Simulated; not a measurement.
# Be4C2, r2SCAN: a self-consistent calculation at fixed positions

Program: an electronic-structure code (development build), plane waves with its own PAW datasets. The cell is strained, with displaced atoms. It was generated, and needn't be a real material.

## Input

Lengths are in Å, energies in eV and positions fractional. Keys for the starting density, mixing and convergence are left out.

```yaml
crystal:
  lattice:
    - [-4.273433, 2.10442, 2.131828]
    - [2.140278, 0.013985, 2.124966]
    - [2.160403, 2.157932, -0.006139]
  atoms:
    - { symbol: Be, position: [0.13548, 0.350299, 0.398536] }
    - { symbol: Be, position: [0.613951, 0.849819, 0.854703] }
    - { symbol: Be, position: [0.374106, 0.142969, 0.088278] }
    - { symbol: Be, position: [0.885958, 0.586553, 0.624403] }
    - { symbol: C, position: [0.991006, 0.037638, 0.972416] }
    - { symbol: C, position: [0.504165, 0.496612, 0.573041] }
kpoints:
  mp_grid: { grid: [4, 7, 7], shift: [0.5, 0.0, 0.5] }
magnetization:
  spin_polarized: false
scf:
  occupations: { method: fermi_dirac }
  lower_state_search: "off"
hamiltonian:
  pseudopotentials: { kind: paw }
  xc: r2scan
basis:
  ecutwfc: 500
```

## Result

- Free energy: -877.1525 eV per cell, -146.1921 eV per atom (its zero depends on the PAW datasets)
- Energy extrapolated to zero smearing: -877.1525 eV per cell
- Valence electrons: 16
- k-points at the start of the run: 98
- Spin: not polarised

Electrons near each atom are the smooth valence density's integral over a sphere (radii in Å: Be 1.31, C 1.06). The spheres may overlap, only waves up to 11 Å⁻¹ are summed, and the values aren't ionic charges.

| Atom | Electrons |
|---|---|
| Be 1 | 3.30 |
| Be 2 | 3.53 |
| Be 3 | 3.45 |
| Be 4 | 3.43 |
| C 5 | 4.29 |
| C 6 | 4.36 |

Long-wave Fourier components of the smooth valence density, as the integral over the cell of the density times exp(-iG·r), in electrons:

| h k l | d, Å | Re | Im |
|---|---|---|---|
| 1 0 0 | 4.911 | -0.06 | 0.10 |
| 0 0 1 | 2.595 | 0.18 | 1.59 |
| 1 -1 -1 | 2.591 | 0.27 | -0.67 |
| 0 1 0 | 2.566 | -0.18 | -0.72 |
| 1 0 -1 | 2.486 | 3.72 | 0.67 |
| 0 1 1 | 2.476 | 3.87 | -1.07 |
| 2 0 0 | 2.456 | 4.02 | 0.13 |
| 1 -1 0 | 2.455 | 3.93 | 0.54 |
| 2 -1 -1 | 2.143 | 2.22 | 1.12 |
| 1 0 1 | 2.141 | 2.13 | -0.44 |
| 1 1 0 | 2.128 | 2.32 | -0.40 |
| 2 0 -1 | 1.969 | 0.11 | -0.64 |
| 1 1 1 | 1.961 | 0.21 | 0.55 |
| 2 -1 0 | 1.950 | -0.18 | 0.48 |

This state isn't known to be the ground state.
